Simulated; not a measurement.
# Sn2Te2, PBE: a self-consistent calculation at fixed positions

Program: an electronic-structure code (development build), plane waves with its own PAW datasets. The cell is strained, with displaced atoms. It was generated, and needn't be a real material.

## Input

Lengths are in Å, energies in eV and positions fractional. Keys for the starting density, mixing and convergence are left out.

```yaml
crystal:
  lattice:
    - [-3.176595, 6.292237, 3.111736]
    - [3.158591, -0.021456, 3.136644]
    - [3.160697, 3.14995, -0.023562]
  atoms:
    - { symbol: Sn, position: [0.987629, 0.012832, 0.015372] }
    - { symbol: Sn, position: [0.505946, 0.490887, 0.00971] }
    - { symbol: Te, position: [0.245086, 0.726386, 0.514591] }
    - { symbol: Te, position: [0.761133, 0.260224, 0.497572] }
kpoints:
  mp_grid: { grid: [3, 5, 5], shift: [0.0, 0.0, 0.5] }
magnetization:
  spin_polarized: false
scf:
  occupations: { method: gaussian, width: 0.1984 }
  lower_state_search: "off"
hamiltonian:
  pseudopotentials: { kind: paw }
  xc: pbe
basis:
  ecutwfc: 420
```

## Result

- Free energy: -26009.3801 eV per cell, -6502.3450 eV per atom (its zero depends on the PAW datasets)
- Energy extrapolated to zero smearing: -26009.3783 eV per cell
- Valence electrons: 60
- k-points at the start of the run: 38
- Spin: not polarised

Electrons near each atom are the smooth valence density's integral over a sphere (radii in Å: Sn 1.40, Te 1.40). The spheres may overlap, only waves up to 11 Å⁻¹ are summed, and the values aren't ionic charges.

| Atom | Electrons |
|---|---|
| Sn 1 | 12.09 |
| Sn 2 | 12.03 |
| Te 3 | 14.09 |
| Te 4 | 14.13 |

Long-wave Fourier components of the smooth valence density, as its integral over the cell times exp(-iG·r), in electrons:

| h k l | d, Å | Re | Im |
|---|---|---|---|
| 1 0 0 | 7.268 | 1.42 | 1.37 |
| 1 0 1 | 3.814 | 0.12 | 0.75 |
| 0 1 1 | 3.803 | 1.04 | -1.64 |
| 0 1 0 | 3.802 | -2.39 | -1.41 |
| 0 0 1 | 3.656 | -3.12 | -0.64 |
| 1 -1 0 | 3.653 | -3.16 | 1.93 |
| 2 0 0 | 3.634 | -3.08 | 1.59 |
| 1 1 1 | 3.620 | -2.99 | -0.97 |
| 1 -1 -1 | 3.164 | 36.3 | 1.37 |
| 2 0 1 | 3.153 | 36.3 | -2.16 |
| 1 1 0 | 3.142 | 36.1 | 0.58 |
| 2 -1 0 | 2.905 | -0.04 | 2.88 |
| 1 0 -1 | 2.903 | -1.99 | 1.15 |
| 2 1 1 | 2.871 | -2.72 | 0.54 |

This state isn't known to be the ground state.
